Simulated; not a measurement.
# Sm2Co2AlC, PBE: a self-consistent calculation at fixed positions

Program: an electronic-structure code (development build), plane waves with its own PAW datasets. The cell is a known structure type with other elements put in, at an estimated volume. It was generated, and needn't be a real material.

## Input

Lengths are in Å, energies in eV and positions fractional. Keys for the starting density, mixing and convergence are left out.

```yaml
crystal:
  lattice:
    - [-2.037352, 3.025296, 4.351049]
    - [4.074704, 0.0, 0.0]
    - [2.037352, 3.025296, -4.351049]
  atoms:
    - { symbol: Sm, position: [0.19023, 0.69023, 0.80977] }
    - { symbol: Sm, position: [0.80977, 0.30977, 0.19023] }
    - { symbol: Co, position: [0.292, 0.0, 0.292] }
    - { symbol: Co, position: [0.708, 0.0, 0.708] }
    - { symbol: Al, position: [0.5, 0.5, 0.5] }
    - { symbol: C, position: [0.0, 0.0, 0.0] }
kpoints:
  mp_grid: { grid: [4, 5, 4], shift: [0.0, 0.0, 0.0] }
magnetization:
  spin_polarized: false
scf:
  occupations: { method: cold, width: 0.1371 }
  lower_state_search: "off"
hamiltonian:
  pseudopotentials: { kind: paw }
  xc: pbe
basis:
  ecutwfc: 420
```

## Result

- Free energy: -27522.2524 eV per cell, -4587.0421 eV per atom (its zero depends on the PAW datasets)
- Energy extrapolated to zero smearing: -27522.2164 eV per cell
- Valence electrons: 73
- k-points at the start of the run: 27
- Spin: not polarised

Electrons near each atom are the smooth valence density's integral over a sphere (radii in Å: Sm 1.40, Co 1.39, Al 1.40, C 1.06). The spheres may overlap, only waves up to 11 Å⁻¹ are summed, and the values aren't ionic charges.

| Atom | Electrons |
|---|---|
| Sm 1 | 13.72 |
| Sm 2 | 13.72 |
| Co 3 | 17.25 |
| Co 4 | 17.25 |
| Al 5 | 2.34 |
| C 6 | 3.99 |

Long-wave Fourier components of the smooth valence density, as its integral over the cell times exp(-iG·r), in electrons:

| h k l | d, Å | Re | Im |
|---|---|---|---|
| 0 0 1 | 4.968 | 2.76 | 0.00 |
| 1 0 0 | 4.968 | 2.76 | 0.00 |
| 1 0 -1 | 4.351 | 17.1 | 0.00 |
| 0 1 0 | 3.690 | 22.0 | 0.00 |
| 1 -1 -1 | 3.690 | 22.0 | 0.00 |
| 0 1 1 | 3.380 | -22.8 | 0.00 |
| 1 -1 0 | 3.380 | -22.8 | 0.00 |
| 1 0 1 | 3.025 | -1.48 | 0.00 |
| 0 1 -1 | 2.669 | 7.39 | 0.00 |
| 1 1 0 | 2.669 | 7.39 | 0.00 |
| 1 -1 -2 | 2.669 | 7.39 | 0.00 |
| 2 -1 -1 | 2.669 | 7.39 | 0.00 |
| 1 0 -2 | 2.616 | -17.8 | 0.00 |
| 2 0 -1 | 2.616 | -17.8 | 0.00 |

This state isn't known to be the ground state.
